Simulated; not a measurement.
# Ta4C2, BLYP: a self-consistent calculation at fixed positions

Program: an electronic-structure code (development build), plane waves with its own PAW datasets. The cell is strained, with displaced atoms. It was generated, and needn't be a real material.

## Input

Lengths are in Å, energies in eV and positions fractional. Keys for the starting density, mixing and convergence are left out.

```yaml
crystal:
  lattice:
    - [4.668409, 2.671712, 0.031792]
    - [-1.588623, 2.72798, 0.035424]
    - [3.125624, 0.035339, 4.97791]
  atoms:
    - { symbol: Ta, position: [0.053312, 0.64726, 0.236772] }
    - { symbol: Ta, position: [0.543122, 0.117861, 0.234497] }
    - { symbol: Ta, position: [0.44393, 0.893338, 0.736492] }
    - { symbol: Ta, position: [0.958727, 0.36082, 0.737976] }
    - { symbol: C, position: [0.987218, 0.011373, 0.997965] }
    - { symbol: C, position: [0.499556, 0.49464, 0.001515] }
kpoints:
  mp_grid: { grid: [4, 6, 4], shift: [0.0, 0.5, 0.5] }
magnetization:
  spin_polarized: false
scf:
  occupations: { method: fermi_dirac }
  lower_state_search: "off"
hamiltonian:
  pseudopotentials: { kind: paw }
  xc: blyp
basis:
  ecutwfc: 420
```

## Result

- Free energy: -40330.9005 eV per cell, -6721.8167 eV per atom (its zero depends on the PAW datasets)
- Energy extrapolated to zero smearing: -40330.8739 eV per cell
- Valence electrons: 60
- k-points at the start of the run: 48
- Spin: not polarised

Electrons near each atom are the smooth valence density's integral over a sphere (radii in Å: Ta 1.40, C 1.06). The spheres may overlap, only waves up to 11 Å⁻¹ are summed, and the values aren't ionic charges.

| Atom | Electrons |
|---|---|
| Ta 1 | 11.44 |
| Ta 2 | 11.54 |
| Ta 3 | 11.34 |
| Ta 4 | 11.41 |
| C 5 | 4.20 |
| C 6 | 4.19 |

Long-wave Fourier components of the smooth valence density, as its integral over the cell times exp(-iG·r), in electrons:

| h k l | d, Å | Re | Im |
|---|---|---|---|
| 0 0 1 | 4.979 | 6.72 | 0.02 |
| 1 0 1 | 4.756 | 0.16 | 0.87 |
| 1 0 0 | 4.709 | 0.08 | -1.19 |
| 0 1 0 | 3.028 | 1.90 | -0.43 |
| 0 1 -1 | 2.989 | -1.79 | -0.30 |
| 1 0 2 | 2.840 | -0.26 | 1.49 |
| 1 0 -1 | 2.810 | -0.23 | -0.13 |
| 1 -1 1 | 2.731 | -6.80 | -0.91 |
| 1 1 0 | 2.713 | -5.94 | 0.36 |
| 2 0 1 | 2.689 | -8.66 | -0.83 |
| 0 0 2 | 2.489 | -16.1 | -3.45 |
| 1 -1 0 | 2.408 | -13.1 | -0.36 |
| 1 1 1 | 2.408 | 20.8 | 1.04 |
| 1 -1 2 | 2.381 | 19.7 | 3.57 |

This state isn't known to be the ground state.
